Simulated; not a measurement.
# P2ZrH2O6, r2SCAN: a self-consistent calculation at fixed positions

Program: an electronic-structure code (development build), plane waves with its own PAW datasets. The cell is strained, with displaced atoms. It was generated, and needn't be a real material.

## Input

Lengths are in Å, energies in eV and positions fractional. Keys for the starting density, mixing and convergence are left out.

```yaml
crystal:
  lattice:
    - [5.386263, 0.092803, 0.06716]
    - [-2.612761, 4.539285, -0.046382]
    - [0.069156, -0.015221, 5.453578]
  atoms:
    - { symbol: P, position: [0.344274, 0.661356, 0.297475] }
    - { symbol: P, position: [0.676205, 0.348673, 0.69881] }
    - { symbol: Zr, position: [0.987091, 0.974832, 0.004508] }
    - { symbol: H, position: [0.332982, 0.670381, 0.548756] }
    - { symbol: H, position: [0.667125, 0.329114, 0.444775] }
    - { symbol: O, position: [0.179068, 0.835247, 0.220911] }
    - { symbol: O, position: [0.187523, 0.363678, 0.212993] }
    - { symbol: O, position: [0.633834, 0.804391, 0.21448] }
    - { symbol: O, position: [0.815473, 0.175893, 0.779454] }
    - { symbol: O, position: [0.829379, 0.642242, 0.782542] }
    - { symbol: O, position: [0.351552, 0.183003, 0.788934] }
kpoints:
  mp_grid: { grid: [4, 4, 4], shift: [0.5, 0.5, 0.5] }
magnetization:
  spin_polarized: false
scf:
  occupations: { method: fermi_dirac, width: 0.1398 }
  lower_state_search: "off"
hamiltonian:
  pseudopotentials: { kind: paw }
  xc: r2scan
basis:
  ecutwfc: 500
```

## Result

- Free energy: -9165.1715 eV per cell, -833.1974 eV per atom (its zero depends on the PAW datasets)
- Energy extrapolated to zero smearing: -9165.1715 eV per cell
- Valence electrons: 60
- k-points at the start of the run: 32
- Spin: not polarised

Electrons near each atom are the smooth valence density's integral over a sphere (radii in Å: P 1.39, Zr 1.40, H 0.66, O 0.95). The spheres may overlap, only waves up to 11 Å⁻¹ are summed, and the values aren't ionic charges.

| Atom | Electrons |
|---|---|
| P 1 | 9.46 |
| P 2 | 9.20 |
| Zr 3 | 10.54 |
| H 4 | 0.81 |
| H 5 | 0.79 |
| O 6 | 5.93 |
| O 7 | 6.07 |
| O 8 | 6.11 |
| O 9 | 5.99 |
| O 10 | 6.15 |
| O 11 | 5.90 |

Long-wave Fourier components of the smooth valence density, as the integral over the cell of the density times exp(-iG·r), in electrons:

| h k l | d, Å | Re | Im |
|---|---|---|---|
| 0 0 1 | 5.452 | 12.3 | -0.28 |
| 1 0 0 | 4.714 | 6.88 | 0.28 |
| 0 1 0 | 4.584 | 6.47 | 1.40 |
| 1 -1 0 | 4.572 | 8.07 | -1.00 |
| 1 0 1 | 3.600 | -4.81 | 0.90 |
| 1 -1 1 | 3.547 | 21.5 | -1.54 |
| 1 0 -1 | 3.533 | 21.4 | -0.53 |
| 0 1 -1 | 3.519 | -4.52 | 0.94 |
| 0 1 1 | 3.498 | 21.2 | 0.83 |
| 1 -1 -1 | 3.462 | -3.47 | 0.40 |
| 0 0 2 | 2.726 | -18.7 | -0.34 |
| 1 1 0 | 2.698 | 0.73 | 0.75 |
| 2 -1 0 | 2.691 | 0.61 | -2.03 |
| 1 -2 0 | 2.618 | 0.27 | -2.09 |

This state isn't known to be the ground state.
